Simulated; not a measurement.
# Ca6Ge2O2, PBEsol: a self-consistent calculation at fixed positions

Program: an electronic-structure code (development build), plane waves with its own PAW datasets. The cell is a slab in vacuum. It was generated, and needn't be a real material.

## Input

Lengths are in Å, energies in eV and positions fractional. Keys for the starting density, mixing and convergence are left out.

```yaml
crystal:
  lattice:
    - [6.661335, 0.0, 0.0]
    - [-3.291134, 5.771036, 0.0]
    - [0.0, 0.0, 21.50943702]
  atoms:
    - { symbol: Ca, position: [0.942152, 0.94297, 0.58090221] }
    - { symbol: Ca, position: [0.678229, 0.380047, 0.44526892] }
    - { symbol: Ca, position: [0.96669, 0.494223, 0.60482462] }
    - { symbol: Ca, position: [0.373942, 0.966267, 0.59998106] }
    - { symbol: Ca, position: [0.624321, 0.867641, 0.45115996] }
    - { symbol: Ca, position: [0.152018, 0.340704, 0.45708963] }
    - { symbol: Ge, position: [0.417014, 0.504965, 0.58334027] }
    - { symbol: Ge, position: [0.116711, 0.852921, 0.44292099] }
    - { symbol: O, position: [0.828135, 0.219554, 0.53199097] }
    - { symbol: O, position: [0.509582, 0.600242, 0.39517538] }
kpoints:
  mp_grid: { grid: [3, 3, 1], shift: [0.0, 0.5, 0.0] }
magnetization:
  spin_polarized: false
scf:
  occupations: { method: fermi_dirac }
  lower_state_search: "off"
hamiltonian:
  pseudopotentials: { kind: paw }
  xc: pbesol
efield:
  axis: 3
  dipole_correction: true
  amplitude: -0.023
basis:
  ecutwfc: 420
```

## Result

- Free energy: -20392.8184 eV per cell, -2039.2818 eV per atom (its zero depends on the PAW datasets)
- Energy extrapolated to zero smearing: -20392.7159 eV per cell
- Valence electrons: 100
- k-points at the start of the run: 5
- Spin: not polarised

Electrons near each atom are the smooth valence density's integral over a sphere (radii in Å: Ca 1.40, Ge 1.40, O 0.95). The spheres may overlap, only waves up to 11 Å⁻¹ are summed, and the values aren't ionic charges.

| Atom | Electrons |
|---|---|
| Ca 1 | 8.47 |
| Ca 2 | 8.41 |
| Ca 3 | 8.55 |
| Ca 4 | 8.44 |
| Ca 5 | 8.81 |
| Ca 6 | 8.46 |
| Ge 7 | 12.73 |
| Ge 8 | 12.67 |
| O 9 | 5.55 |
| O 10 | 5.56 |

Long-wave Fourier components of the smooth valence density, as its integral over the cell times exp(-iG·r), in electrons:

| h k l | d, Å | Re | Im |
|---|---|---|---|
| 0 0 1 | 21.509 | -88.1 | 7.23 |
| 0 0 2 | 10.755 | 57.1 | -9.22 |
| 0 0 3 | 7.170 | -18.9 | 4.00 |
| 1 0 0 | 5.787 | 0.41 | -4.44 |
| 0 1 0 | 5.771 | -6.23 | 6.55 |
| 1 -1 0 | 5.752 | 4.80 | 2.85 |
| 1 0 1 | 5.588 | 1.47 | 5.41 |
| 1 0 -1 | 5.588 | -4.00 | 0.96 |
| 0 1 1 | 5.574 | 7.03 | -5.79 |
| 0 1 -1 | 5.574 | 1.93 | -3.73 |
| 1 -1 1 | 5.557 | -5.47 | -6.00 |
| 1 -1 -1 | 5.557 | -3.00 | 0.13 |
| 0 0 4 | 5.377 | -14.1 | 6.52 |
| 1 0 2 | 5.096 | -0.51 | -2.80 |

This state isn't known to be the ground state.
